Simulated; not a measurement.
# Au4Ag4Te16, r2SCAN: a self-consistent calculation at fixed positions

Program: an electronic-structure code (development build), plane waves with its own PAW datasets. The cell is a slab in vacuum. It was generated, and needn't be a real material.

## Input

Lengths are in Å, energies in eV and positions fractional. Keys for the starting density, mixing and convergence are left out.

```yaml
crystal:
  lattice:
    - [10.102633, 0.0, 0.0]
    - [2.787923, -8.591439, 0.0]
    - [0.0, 0.0, 24.25895422]
  atoms:
    - { symbol: Au, position: [0.117345, 0.934374, 0.40396657] }
    - { symbol: Au, position: [0.324662, 0.908234, 0.55837166] }
    - { symbol: Au, position: [0.720426, 0.440786, 0.48654209] }
    - { symbol: Au, position: [0.912975, 0.317929, 0.64047131] }
    - { symbol: Ag, position: [0.413045, 0.222218, 0.43802763] }
    - { symbol: Ag, position: [0.603611, 0.113148, 0.60528999] }
    - { symbol: Ag, position: [0.73012, 0.732274, 0.35038609] }
    - { symbol: Ag, position: [0.985162, 0.664522, 0.51075277] }
    - { symbol: Te, position: [0.046303, 0.625771, 0.40291131] }
    - { symbol: Te, position: [0.323067, 0.618991, 0.57284671] }
    - { symbol: Te, position: [0.689412, 0.773882, 0.48403515] }
    - { symbol: Te, position: [0.935892, 0.664386, 0.64961392] }
    - { symbol: Te, position: [0.062579, 0.305321, 0.39815263] }
    - { symbol: Te, position: [0.31564, 0.16528, 0.56239367] }
    - { symbol: Te, position: [0.70653, 0.166965, 0.47361501] }
    - { symbol: Te, position: [0.894183, 0.061398, 0.63610424] }
    - { symbol: Te, position: [0.396004, 0.887948, 0.41668099] }
    - { symbol: Te, position: [0.54916, 0.851289, 0.58133369] }
    - { symbol: Te, position: [0.378881, 0.478817, 0.42284319] }
    - { symbol: Te, position: [0.602651, 0.412768, 0.59010074] }
    - { symbol: Te, position: [0.801227, 0.050866, 0.37193656] }
    - { symbol: Te, position: [0.004936, 0.974954, 0.52321281] }
    - { symbol: Te, position: [0.780164, 0.412645, 0.37370602] }
    - { symbol: Te, position: [0.998844, 0.361881, 0.52698685] }
kpoints:
  mp_grid: { grid: [2, 2, 1], shift: [0.0, 0.0, 0.0] }
magnetization:
  spin_polarized: false
scf:
  occupations: { method: fermi_dirac }
  lower_state_search: "off"
hamiltonian:
  pseudopotentials: { kind: paw }
  xc: r2scan
efield:
  axis: 3
  dipole_correction: true
basis:
  ecutwfc: 500
```

## Result

- Free energy: -194977.2164 eV per cell, -8124.0507 eV per atom (its zero depends on the PAW datasets)
- Energy extrapolated to zero smearing: -194976.9971 eV per cell
- Valence electrons: 408
- k-points at the start of the run: 4
- Spin: not polarised

Electrons near each atom are the smooth valence density's integral over a sphere (radii in Å: Au 1.40, Ag 1.40, Te 1.40). The spheres may overlap, only waves up to 11 Å⁻¹ are summed, and the values aren't ionic charges.

| Atom | Electrons |
|---|---|
| Au 1 | 17.70 |
| Au 2 | 18.39 |
| Au 3 | 17.90 |
| Au 4 | 17.85 |
| Ag 5 | 18.21 |
| Ag 6 | 18.06 |
| Ag 7 | 17.85 |
| Ag 8 | 18.04 |
| Te 9 | 13.99 |
| Te 10 | 14.02 |
| Te 11 | 14.03 |
| Te 12 | 13.89 |
| Te 13 | 13.98 |
| Te 14 | 14.24 |
| Te 15 | 14.10 |
| Te 16 | 14.15 |
| Te 17 | 13.97 |
| Te 18 | 14.42 |
| Te 19 | 14.16 |
| Te 20 | 14.02 |
| Te 21 | 14.01 |
| Te 22 | 13.94 |
| Te 23 | 14.03 |
| Te 24 | 13.98 |

Long-wave Fourier components of the smooth valence density, as its integral over the cell times exp(-iG·r), in electrons:

| h k l | d, Å | Re | Im |
|---|---|---|---|
| 0 0 1 | 24.259 | -340 | -2.19 |
| 0 0 2 | 12.130 | 177 | 4.59 |
| 1 0 0 | 9.609 | 23.2 | 48.9 |
| 1 0 1 | 8.934 | -12.0 | -31.2 |
| 1 0 -1 | 8.934 | -9.59 | -28.0 |
| 0 1 0 | 8.591 | 8.79 | -8.47 |
| 0 1 1 | 8.099 | 4.97 | 15.5 |
| 0 1 -1 | 8.099 | -20.2 | 0.23 |
| 0 0 3 | 8.086 | -10.9 | -5.01 |
| 1 1 0 | 7.692 | -4.75 | -13.3 |
| 1 0 2 | 7.532 | -10.9 | 0.85 |
| 1 0 -2 | 7.532 | -17.1 | -21.3 |
| 1 1 1 | 7.332 | 2.19 | 18.9 |
| 1 1 -1 | 7.332 | 3.17 | 2.45 |

This state isn't known to be the ground state.
